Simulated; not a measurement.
# BePd, r2SCAN: a self-consistent calculation at fixed positions

Program: an electronic-structure code (development build), plane waves with its own PAW datasets. The cell is a known structure type with other elements put in, at an estimated volume. It was generated, and needn't be a real material.

## Input

Lengths are in Å, energies in eV and positions fractional. Keys for the starting density, mixing and convergence are left out.

```yaml
crystal:
  lattice:
    - [0.0, 2.2288747, 2.2288747]
    - [2.2288747, 0.0, 2.2288747]
    - [2.2288747, 2.2288747, 0.0]
  atoms:
    - { symbol: Be, position: [0.0, 0.0, 0.0] }
    - { symbol: Pd, position: [0.25, 0.25, 0.25] }
kpoints:
  mp_grid: { grid: [7, 7, 7], shift: [0.0, 0.0, 0.0] }
magnetization:
  spin_polarized: false
scf:
  occupations: { method: fermi_dirac }
  lower_state_search: "off"
hamiltonian:
  pseudopotentials: { kind: paw }
  xc: r2scan
basis:
  ecutwfc: 500
```

## Result

- Free energy: -7077.3780 eV per cell, -3538.6890 eV per atom (its zero depends on the PAW datasets)
- Energy extrapolated to zero smearing: -7077.3743 eV per cell
- Valence electrons: 20
- k-points at the start of the run: 20
- Spin: not polarised

Electrons near each atom are the smooth valence density's integral over a sphere (radii in Å: Be 1.31, Pd 1.40). The spheres may overlap, only waves up to 11 Å⁻¹ are summed, and the values aren't ionic charges.

| Atom | Electrons |
|---|---|
| Be 1 | 4.40 |
| Pd 2 | 17.90 |

Long-wave Fourier components of the smooth valence density, as its integral over the cell times exp(-iG·r), in electrons:

| h k l | d, Å | Re | Im |
|---|---|---|---|
| 0 0 1 | 2.574 | 0.41 | -10.1 |
| 0 1 0 | 2.574 | 0.41 | -10.1 |
| 1 0 0 | 2.574 | 0.41 | -10.1 |
| 1 1 1 | 2.574 | 0.41 | 10.1 |
| 0 1 1 | 2.229 | -8.41 | 0.00 |
| 1 0 1 | 2.229 | -8.41 | 0.00 |
| 1 1 0 | 2.229 | -8.41 | 0.00 |
| 0 1 -1 | 1.576 | 4.70 | 0.00 |
| 1 0 -1 | 1.576 | 4.70 | 0.00 |
| 1 1 2 | 1.576 | 4.70 | 0.00 |
| 1 2 1 | 1.576 | 4.70 | 0.00 |
| 1 -1 0 | 1.576 | 4.70 | 0.00 |
| 2 1 1 | 1.576 | 4.70 | 0.00 |
| 1 1 -1 | 1.344 | -0.12 | -3.07 |

This state isn't known to be the ground state.
